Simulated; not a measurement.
# As4Eu2Mn4, PBE: a self-consistent calculation at fixed positions

Program: an electronic-structure code (development build), plane waves with its own PAW datasets. The cell is a slab in vacuum. It was generated, and needn't be a real material.

## Input

Lengths are in Å, energies in eV and positions fractional. Keys for the starting density, mixing and convergence are left out.

```yaml
crystal:
  lattice:
    - [8.4917, 0.0, 0.0]
    - [1.142414, -4.043469, 0.0]
    - [0.0, 0.0, 18.888982]
  atoms:
    - { symbol: As, position: [0.179538, 0.133704, 0.066897] }
    - { symbol: As, position: [0.024248, 0.56408, 0.271789] }
    - { symbol: As, position: [0.631669, 0.444526, 0.09366] }
    - { symbol: As, position: [0.427374, 0.944801, 0.286039] }
    - { symbol: Eu, position: [0.891987, 0.778987, 0.095088] }
    - { symbol: Eu, position: [0.754263, 0.13836, 0.284296] }
    - { symbol: Mn, position: [0.427834, 0.97487, 0.148064] }
    - { symbol: Mn, position: [0.33434, 0.440553, 0.3451] }
    - { symbol: Mn, position: [0.325478, 0.550862, 0.032569] }
    - { symbol: Mn, position: [0.177861, 0.025606, 0.226647] }
kpoints:
  mp_grid: { grid: [3, 5, 1], shift: [0.5, 0.5, 0.0] }
magnetization:
  spin_polarized: false
scf:
  occupations: { method: fermi_dirac }
  lower_state_search: "off"
hamiltonian:
  pseudopotentials: { kind: paw }
  xc: pbe
basis:
  ecutwfc: 420
```

## Result

- Free energy: -52532.9649 eV per cell, -5253.2965 eV per atom (its zero depends on the PAW datasets)
- Energy extrapolated to zero smearing: -52531.6620 eV per cell
- Valence electrons: 154
- k-points at the start of the run: 8
- Spin: not polarised

Electrons near each atom are the smooth valence density's integral over a sphere (radii in Å: As 1.40, Eu 1.40, Mn 1.40). The spheres may overlap, only waves up to 11 Å⁻¹ are summed, and the values aren't ionic charges.

| Atom | Electrons |
|---|---|
| As 1 | 14.07 |
| As 2 | 14.03 |
| As 3 | 13.94 |
| As 4 | 14.23 |
| Eu 5 | 14.67 |
| Eu 6 | 14.68 |
| Mn 7 | 14.14 |
| Mn 8 | 14.11 |
| Mn 9 | 14.07 |
| Mn 10 | 14.32 |

Long-wave Fourier components of the smooth valence density, as its integral over the cell times exp(-iG·r), in electrons:

| h k l | d, Å | Re | Im |
|---|---|---|---|
| 0 0 1 | 18.889 | 48.0 | -111 |
| 0 0 2 | 9.444 | -30.2 | -32.3 |
| 1 0 0 | 8.172 | -10.0 | -29.5 |
| 1 0 1 | 7.500 | -18.2 | -2.05 |
| 1 0 -1 | 7.500 | 16.6 | -13.1 |
| 0 0 3 | 6.296 | 26.7 | -8.92 |
| 1 0 2 | 6.180 | -0.73 | -1.81 |
| 1 0 -2 | 6.180 | -5.80 | 1.62 |
| 1 0 3 | 4.988 | -2.20 | -3.47 |
| 1 0 -3 | 4.988 | -5.02 | -23.7 |
| 0 0 4 | 4.722 | 6.55 | -60.7 |
| 1 1 0 | 4.093 | -4.79 | 1.00 |
| 1 0 4 | 4.089 | 14.7 | -10.3 |
| 1 0 -4 | 4.089 | 17.6 | -13.3 |

This state isn't known to be the ground state.
